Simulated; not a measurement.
# Sr2S2F2Ca2N, PBE: a self-consistent calculation at fixed positions

Program: an electronic-structure code (development build), plane waves with its own PAW datasets. The cell is a stack of two films. It was generated, and needn't be a real material.

## Input

Lengths are in Å, energies in eV and positions fractional. Keys for the starting density, mixing and convergence are left out.

```yaml
crystal:
  lattice:
    - [6.862469, 0.081409, 0.057905]
    - [0.795098, -3.720793, 0.225116]
    - [0.064641, -0.439812, 7.971419]
  atoms:
    - { symbol: Sr, position: [0.8708, 0.762824, 0.495551] }
    - { symbol: Sr, position: [0.224893, 0.22954, 0.122529] }
    - { symbol: S, position: [0.636091, 0.379558, 0.230682] }
    - { symbol: S, position: [0.444121, 0.609593, 0.390929] }
    - { symbol: F, position: [0.079532, 0.223729, 0.456743] }
    - { symbol: F, position: [0.017586, 0.762067, 0.147006] }
    - { symbol: Ca, position: [0.913349, 0.870783, 0.912662] }
    - { symbol: Ca, position: [0.361949, 0.661275, 0.726121] }
    - { symbol: "N", position: [0.121964, 0.266504, 0.831868] }
kpoints:
  mp_grid: { grid: [3, 5, 3], shift: [0.0, 0.0, 0.5] }
magnetization:
  spin_polarized: false
scf:
  occupations: { method: fermi_dirac }
  lower_state_search: "off"
hamiltonian:
  pseudopotentials: { kind: paw }
  xc: pbe
basis:
  ecutwfc: 420
```

## Result

- Free energy: -14535.9834 eV per cell, -1615.1093 eV per atom (its zero depends on the PAW datasets)
- Energy extrapolated to zero smearing: -14535.9581 eV per cell
- Valence electrons: 71
- k-points at the start of the run: 23
- Spin: not polarised

Electrons near each atom are the smooth valence density's integral over a sphere (radii in Å: Sr 1.40, S 1.32, F 0.96, Ca 1.40, N 1.02). The spheres may overlap, only waves up to 11 Å⁻¹ are summed, and the values aren't ionic charges.

| Atom | Electrons |
|---|---|
| Sr 1 | 8.03 |
| Sr 2 | 8.17 |
| S 3 | 5.52 |
| S 4 | 5.57 |
| F 5 | 6.70 |
| F 6 | 6.78 |
| Ca 7 | 8.77 |
| Ca 8 | 8.40 |
| N 9 | 4.65 |

Long-wave Fourier components of the smooth valence density, as its integral over the cell times exp(-iG·r), in electrons:

| h k l | d, Å | Re | Im |
|---|---|---|---|
| 0 0 1 | 7.931 | 0.26 | -4.56 |
| 1 0 0 | 6.728 | 16.6 | -9.49 |
| 1 0 -1 | 5.148 | 2.59 | -2.97 |
| 1 0 1 | 5.113 | 8.12 | -3.78 |
| 0 0 2 | 3.966 | 1.25 | 2.23 |
| 0 1 0 | 3.712 | -1.99 | 5.91 |
| 1 1 0 | 3.561 | 0.91 | 3.98 |
| 0 1 1 | 3.519 | -0.52 | 0.55 |
| 1 0 -2 | 3.427 | 17.6 | 3.75 |
| 1 0 2 | 3.406 | 7.86 | 8.69 |
| 1 1 1 | 3.384 | 0.33 | 11.1 |
| 2 0 0 | 3.364 | 7.55 | 3.77 |
| 0 1 -1 | 3.224 | 9.78 | -1.32 |
| 1 1 -1 | 3.127 | -1.83 | 5.86 |

This state isn't known to be the ground state.
